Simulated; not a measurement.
# Ga4Cs4Mn2, PBE: a self-consistent calculation at fixed positions

Program: an electronic-structure code (development build), plane waves with its own PAW datasets. The cell is a known structure type with other elements put in, then strained and with its atoms displaced. It was generated, and needn't be a real material.

## Input

Lengths are in Å, energies in eV and positions fractional. Keys for the starting density, mixing and convergence are left out.

```yaml
crystal:
  lattice:
    - [-0.005398, -0.098888, 6.678844]
    - [7.188179, -0.007042, -0.005916]
    - [3.590097, 6.949704, -3.44536]
  atoms:
    - { symbol: Ga, position: [0.945535, 0.187283, 0.822486] }
    - { symbol: Ga, position: [0.154697, 0.675378, 0.241741] }
    - { symbol: Ga, position: [0.58945, 0.077231, 0.21697] }
    - { symbol: Ga, position: [0.42483, 0.911052, 0.820149] }
    - { symbol: Cs, position: [0.115067, 0.167616, 0.289605] }
    - { symbol: Cs, position: [0.828441, 0.84351, 0.673567] }
    - { symbol: Cs, position: [0.348593, 0.473176, 0.693466] }
    - { symbol: Cs, position: [0.650501, 0.528785, 0.307119] }
    - { symbol: Mn, position: [0.314334, 0.996306, 0.003946] }
    - { symbol: Mn, position: [0.728445, 0.064835, 0.968759] }
kpoints:
  mp_grid: { grid: [3, 3, 3], shift: [0.0, 0.0, 0.5] }
magnetization:
  spin_polarized: false
scf:
  occupations: { method: fermi_dirac }
  lower_state_search: "off"
hamiltonian:
  pseudopotentials: { kind: paw }
  xc: pbe
basis:
  ecutwfc: 420
```

## Result

- Free energy: -45606.2135 eV per cell, -4560.6213 eV per atom (its zero depends on the PAW datasets)
- Energy extrapolated to zero smearing: -45605.9853 eV per cell
- Valence electrons: 118
- k-points at the start of the run: 14
- Spin: not polarised

Electrons near each atom are the smooth valence density's integral over a sphere (radii in Å: Ga 1.40, Cs 1.40, Mn 1.40). The spheres may overlap, only waves up to 11 Å⁻¹ are summed, and the values aren't ionic charges.

| Atom | Electrons |
|---|---|
| Ga 1 | 12.20 |
| Ga 2 | 11.75 |
| Ga 3 | 12.06 |
| Ga 4 | 12.10 |
| Cs 5 | 6.71 |
| Cs 6 | 6.74 |
| Cs 7 | 6.74 |
| Cs 8 | 6.72 |
| Mn 9 | 14.60 |
| Mn 10 | 14.39 |

Long-wave Fourier components of the smooth valence density, as its integral over the cell times exp(-iG·r), in electrons:

| h k l | d, Å | Re | Im |
|---|---|---|---|
| 0 0 1 | 6.902 | 31.2 | -0.29 |
| 0 1 0 | 6.381 | 40.0 | -4.97 |
| 0 1 1 | 6.370 | 38.3 | 1.54 |
| 1 0 -1 | 6.082 | -3.93 | -2.02 |
| 1 0 0 | 5.942 | -9.57 | -2.47 |
| 1 -1 -1 | 4.896 | -5.96 | -7.20 |
| 1 1 0 | 4.888 | 1.29 | 1.47 |
| 1 1 -1 | 4.033 | -15.9 | -6.85 |
| 1 -1 -2 | 4.032 | 13.0 | -3.27 |
| 1 -1 0 | 3.955 | -26.1 | 12.1 |
| 1 1 1 | 3.946 | 13.0 | -4.06 |
| 0 1 -1 | 3.879 | 27.8 | -16.5 |
| 0 1 2 | 3.872 | 21.6 | 4.04 |
| 1 0 -2 | 3.842 | -1.28 | 1.56 |

This state isn't known to be the ground state.
